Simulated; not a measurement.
# Pb8BaAs4, r2SCAN: a self-consistent calculation at fixed positions

Program: an electronic-structure code (development build), plane waves with its own PAW datasets. The cell is a known structure type with other elements put in, at an estimated volume. It was generated, and needn't be a real material.

## Input

Lengths are in Å, energies in eV and positions fractional. Keys for the starting density, mixing and convergence are left out.

```yaml
crystal:
  lattice:
    - [0.0, 0.0, 4.644092]
    - [6.116652, -6.116652, 2.322046]
    - [6.116652, 6.116652, -2.322046]
  atoms:
    - { symbol: Pb, position: [0.3712, 0.6467, 0.3891] }
    - { symbol: Pb, position: [0.0179, 0.6109, 0.6467] }
    - { symbol: Pb, position: [0.6288, 0.3533, 0.6109] }
    - { symbol: Pb, position: [0.9821, 0.3891, 0.3533] }
    - { symbol: Pb, position: [0.672, 0.543, 0.887] }
    - { symbol: Pb, position: [0.215, 0.113, 0.543] }
    - { symbol: Pb, position: [0.328, 0.457, 0.113] }
    - { symbol: Pb, position: [0.785, 0.887, 0.457] }
    - { symbol: Ba, position: [0.0, 0.0, 0.0] }
    - { symbol: As, position: [0.4289, 0.8131, 0.6709] }
    - { symbol: As, position: [0.242, 0.3291, 0.8131] }
    - { symbol: As, position: [0.5711, 0.1869, 0.3291] }
    - { symbol: As, position: [0.758, 0.6709, 0.1869] }
kpoints:
  mp_grid: { grid: [4, 2, 2], shift: [0.5, 0.0, 0.0] }
magnetization:
  spin_polarized: false
scf:
  occupations: { method: fermi_dirac }
  lower_state_search: "off"
hamiltonian:
  pseudopotentials: { kind: paw }
  xc: r2scan
basis:
  ecutwfc: 500
```

## Result

- Free energy: -120785.0578 eV per cell, -9291.1583 eV per atom (its zero depends on the PAW datasets)
- Energy extrapolated to zero smearing: -120784.9801 eV per cell
- Valence electrons: 182
- k-points at the start of the run: 8
- Spin: not polarised

Electrons near each atom are the smooth valence density's integral over a sphere (radii in Å: Pb 1.40, Ba 1.40, As 1.40). The spheres may overlap, only waves up to 11 Å⁻¹ are summed, and the values aren't ionic charges.

| Atom | Electrons |
|---|---|
| Pb 1 | 12.21 |
| Pb 2 | 12.21 |
| Pb 3 | 12.21 |
| Pb 4 | 12.21 |
| Pb 5 | 12.16 |
| Pb 6 | 12.16 |
| Pb 7 | 12.16 |
| Pb 8 | 12.16 |
| Ba 9 | 7.25 |
| As 10 | 14.10 |
| As 11 | 14.10 |
| As 12 | 14.10 |
| As 13 | 14.10 |

Long-wave Fourier components of the smooth valence density, as its integral over the cell times exp(-iG·r), in electrons:

| h k l | d, Å | Re | Im |
|---|---|---|---|
| 0 0 1 | 8.650 | -34.5 | 0.00 |
| 0 1 0 | 8.650 | -34.5 | 0.00 |
| 0 1 1 | 6.117 | -15.3 | 0.00 |
| 0 1 -1 | 6.117 | -15.3 | 0.00 |
| 1 0 0 | 4.342 | -14.3 | 0.00 |
| 1 0 -1 | 4.342 | -14.3 | 0.00 |
| 1 1 0 | 4.342 | -14.3 | 0.00 |
| 1 1 -1 | 4.342 | -14.3 | 0.00 |
| 0 0 2 | 4.325 | -6.63 | 0.00 |
| 0 2 0 | 4.325 | -6.64 | 0.00 |
| 0 1 -2 | 3.869 | 0.70 | 0.00 |
| 0 2 1 | 3.869 | 0.70 | 0.00 |
| 0 1 2 | 3.869 | 37.3 | 0.00 |
| 0 2 -1 | 3.869 | 37.2 | 0.00 |

This state isn't known to be the ground state.
